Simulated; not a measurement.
# F6PdZn, PBE with spin-orbit coupling: a self-consistent calculation at fixed positions

Program: an electronic-structure code (development build), plane waves with its own PAW datasets. The cell is strained, with displaced atoms. It was generated, and needn't be a real material.

## Input

Lengths are in Å, energies in eV and positions fractional. Keys for the starting density, mixing and convergence are left out.

```yaml
crystal:
  lattice:
    - [2.404574, 4.275506, -0.154149]
    - [-2.453349, 4.303666, -0.161862]
    - [0.023369, -3.027921, 4.527533]
  atoms:
    - { symbol: F, position: [0.286796, 0.617976, 0.800688] }
    - { symbol: F, position: [0.907405, 0.223265, 0.798595] }
    - { symbol: F, position: [0.596484, 0.894312, 0.765673] }
    - { symbol: F, position: [0.733919, 0.412129, 0.270981] }
    - { symbol: F, position: [0.101633, 0.788728, 0.194703] }
    - { symbol: F, position: [0.367369, 0.107299, 0.224995] }
    - { symbol: Pd, position: [0.048462, 0.951488, 0.981064], spin: 1, spin_axis: [0.00429, -0.55591, 0.83123] }
    - { symbol: Zn, position: [0.497393, 0.53069, 0.523861] }
kpoints:
  mp_grid: { grid: [5, 5, 4], shift: [0.0, 0.5, 0.5] }
magnetization:
  noncollinear: true
  spin_orbit: true
scf:
  occupations: { method: cold, width: 0.2768 }
hamiltonian:
  pseudopotentials: { kind: paw_fr }
  xc: pbe
basis:
  ecutwfc: 420
```

## Result

- Free energy: -15133.9525 eV per cell, -1891.7441 eV per atom (its zero depends on the PAW datasets)
- Energy extrapolated to zero smearing: -15133.9525 eV per cell
- Valence electrons: 72
- k-points at the start of the run: 100
- Spin: spinor wavefunctions, with every site's spin moment under 0.01 μB

Electrons near each atom are the smooth valence density's integral over a sphere (radii in Å: F 0.96, Pd 1.40, Zn 1.40). The spheres may overlap, only waves up to 11 Å⁻¹ are summed, and the values aren't ionic charges.

| Atom | Electrons |
|---|---|
| F 1 | 7.02 |
| F 2 | 6.87 |
| F 3 | 6.79 |
| F 4 | 6.69 |
| F 5 | 7.07 |
| F 6 | 6.87 |
| Pd 7 | 20.85 |
| Zn 8 | 12.03 |

Long-wave Fourier components of the smooth valence density, as its integral over the cell times exp(-iG·r), in electrons:

| h k l | d, Å | Re | Im |
|---|---|---|---|
| 0 0 1 | 4.413 | 11.1 | 2.94 |
| 1 1 -1 | 4.165 | 7.26 | -0.27 |
| 0 1 0 | 3.997 | 5.94 | 6.53 |
| 1 0 0 | 3.968 | 2.26 | -5.19 |
| 0 1 -1 | 3.639 | 26.0 | 2.97 |
| 1 0 -1 | 3.606 | 24.9 | -5.56 |
| 1 1 0 | 3.478 | 26.5 | -4.84 |
| 1 1 -2 | 2.718 | 12.0 | -1.61 |
| 0 1 1 | 2.562 | 14.7 | 3.36 |
| 1 0 1 | 2.558 | 16.3 | -6.61 |
| 1 2 -1 | 2.473 | -1.10 | 0.87 |
| 2 1 -1 | 2.448 | 4.82 | -5.33 |
| 1 -1 0 | 2.429 | 5.17 | -4.14 |
| 0 1 -2 | 2.287 | -3.13 | 3.51 |

This state isn't known to be the ground state.
